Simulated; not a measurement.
# Al2LuSn2, r2SCAN: a self-consistent calculation at fixed positions

Program: an electronic-structure code (development build), plane waves with its own PAW datasets. The cell is a known structure type with other elements put in, then strained and with its atoms displaced. It was generated, and needn't be a real material.

## Input

Lengths are in Å, energies in eV and positions fractional. Keys for the starting density, mixing and convergence are left out.

```yaml
crystal:
  lattice:
    - [4.412384, 0.004781, -0.000674]
    - [-2.202051, 3.819311, -0.00077]
    - [-0.001072, -0.002033, 7.006976]
  atoms:
    - { symbol: Al, position: [0.292532, 0.644528, 0.643225] }
    - { symbol: Al, position: [0.63833, 0.296384, 0.369251] }
    - { symbol: Lu, position: [0.028476, 0.962638, 0.960664] }
    - { symbol: Sn, position: [0.344605, 0.624613, 0.250315] }
    - { symbol: Sn, position: [0.670592, 0.343683, 0.736673] }
kpoints:
  mp_grid: { grid: [5, 5, 3], shift: [0.5, 0.5, 0.0] }
magnetization:
  spin_polarized: false
scf:
  occupations: { method: fermi_dirac, width: 0.0457 }
  lower_state_search: "off"
hamiltonian:
  pseudopotentials: { kind: paw }
  xc: r2scan
basis:
  ecutwfc: 500
```

## Result

- Free energy: -27901.7789 eV per cell, -5580.3558 eV per atom (its zero depends on the PAW datasets)
- Energy extrapolated to zero smearing: -27901.7727 eV per cell
- Valence electrons: 59
- k-points at the start of the run: 38
- Spin: not polarised

Electrons near each atom are the smooth valence density's integral over a sphere (radii in Å: Al 1.40, Lu 1.40, Sn 1.40). The spheres may overlap, only waves up to 11 Å⁻¹ are summed, and the values aren't ionic charges.

| Atom | Electrons |
|---|---|
| Al 1 | 2.15 |
| Al 2 | 2.11 |
| Lu 3 | 22.81 |
| Sn 4 | 12.53 |
| Sn 5 | 12.70 |

Long-wave Fourier components of the smooth valence density, as its integral over the cell times exp(-iG·r), in electrons:

| h k l | d, Å | Re | Im |
|---|---|---|---|
| 0 0 1 | 7.007 | 18.2 | 5.68 |
| 1 0 0 | 3.825 | 7.88 | -3.18 |
| 0 1 0 | 3.822 | 5.41 | 3.10 |
| 1 -1 0 | 3.818 | 10.1 | -6.88 |
| 0 0 2 | 3.503 | -2.40 | 7.38 |
| 1 0 -1 | 3.358 | 31.7 | -9.12 |
| 1 0 1 | 3.357 | 4.60 | 1.60 |
| 0 1 -1 | 3.356 | 6.21 | -0.70 |
| 0 1 1 | 3.354 | 29.7 | 10.4 |
| 1 -1 1 | 3.353 | 34.7 | -4.86 |
| 1 -1 -1 | 3.352 | -0.69 | -7.94 |
| 1 0 -2 | 2.584 | 18.7 | -10.4 |
| 0 1 -2 | 2.583 | 24.7 | -3.92 |
| 1 0 2 | 2.583 | 22.9 | 5.09 |

This state isn't known to be the ground state.
